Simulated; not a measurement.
# Zn2Se2N4H8, r2SCAN: a self-consistent calculation at fixed positions

Program: an electronic-structure code (development build), plane waves with its own PAW datasets. The cell is a known structure type with other elements put in, at an estimated volume. It was generated, and needn't be a real material.

## Input

Lengths are in Å, energies in eV and positions fractional. Keys for the starting density, mixing and convergence are left out.

```yaml
crystal:
  lattice:
    - [4.124055, 0.0, 0.0]
    - [0.0, 6.745176, 0.0]
    - [-1.107044, 0.0, 7.046915]
  atoms:
    - { symbol: Zn, position: [0.7668, 0.9555, 0.5505] }
    - { symbol: Zn, position: [0.2332, 0.4555, 0.4495] }
    - { symbol: Se, position: [0.78305, 0.3284, 0.62736] }
    - { symbol: Se, position: [0.21695, 0.8284, 0.37264] }
    - { symbol: "N", position: [0.831, 0.836, 0.8168] }
    - { symbol: "N", position: [0.169, 0.336, 0.1832] }
    - { symbol: H, position: [0.812, 0.689093, 0.805491] }
    - { symbol: H, position: [0.188, 0.189093, 0.194509] }
    - { symbol: H, position: [0.057964, 0.866337, 0.880531] }
    - { symbol: H, position: [0.942036, 0.366337, 0.119469] }
    - { symbol: "N", position: [0.606, 0.904, 0.9323] }
    - { symbol: "N", position: [0.394, 0.404, 0.0677] }
    - { symbol: H, position: [0.602, 0.0404, 0.9186] }
    - { symbol: H, position: [0.398, 0.5404, 0.0814] }
    - { symbol: H, position: [0.7532, 0.8815, 0.0581] }
    - { symbol: H, position: [0.2468, 0.3815, 0.9419] }
kpoints:
  mp_grid: { grid: [5, 3, 3], shift: [0.5, 0.0, 0.0] }
magnetization:
  spin_polarized: false
scf:
  occupations: { method: fermi_dirac }
  lower_state_search: "off"
hamiltonian:
  pseudopotentials: { kind: paw }
  xc: r2scan
basis:
  ecutwfc: 500
```

## Result

- Free energy: -19277.9478 eV per cell, -1204.8717 eV per atom (its zero depends on the PAW datasets)
- Energy extrapolated to zero smearing: -19277.9478 eV per cell
- Valence electrons: 84
- k-points at the start of the run: 16
- Spin: not polarised

Electrons near each atom are the smooth valence density's integral over a sphere (radii in Å: Zn 1.40, Se 1.40, N 1.02, H 0.66). The spheres may overlap, only waves up to 11 Å⁻¹ are summed, and the values aren't ionic charges.

| Atom | Electrons |
|---|---|
| Zn 1 | 11.25 |
| Zn 2 | 11.25 |
| Se 3 | 15.07 |
| Se 4 | 15.07 |
| N 5 | 5.66 |
| N 6 | 5.66 |
| H 7 | 1.01 |
| H 8 | 1.01 |
| H 9 | 1.01 |
| H 10 | 1.01 |
| N 11 | 5.66 |
| N 12 | 5.66 |
| H 13 | 1.17 |
| H 14 | 1.17 |
| H 15 | 0.99 |
| H 16 | 0.99 |

Long-wave Fourier components of the smooth valence density, as its integral over the cell times exp(-iG·r), in electrons:

| h k l | d, Å | Re | Im |
|---|---|---|---|
| 0 0 1 | 7.047 | -24.5 | 0.00 |
| 0 1 1 | 4.873 | 5.28 | 4.28 |
| 0 1 -1 | 4.873 | -5.28 | -4.28 |
| 1 0 0 | 4.074 | 5.53 | 0.00 |
| 1 0 -1 | 3.791 | 22.7 | 0.00 |
| 0 0 2 | 3.523 | 14.7 | 0.00 |
| 1 1 0 | 3.487 | 6.16 | 14.3 |
| 1 -1 0 | 3.487 | -6.16 | 14.3 |
| 0 2 0 | 3.373 | 1.36 | 43.7 |
| 1 0 1 | 3.311 | -38.9 | 0.00 |
| 1 1 -1 | 3.305 | -14.8 | -1.38 |
| 1 -1 -1 | 3.305 | 14.8 | -1.38 |
| 0 1 2 | 3.123 | -25.1 | 8.64 |
| 0 1 -2 | 3.123 | 25.1 | -8.64 |

This state isn't known to be the ground state.
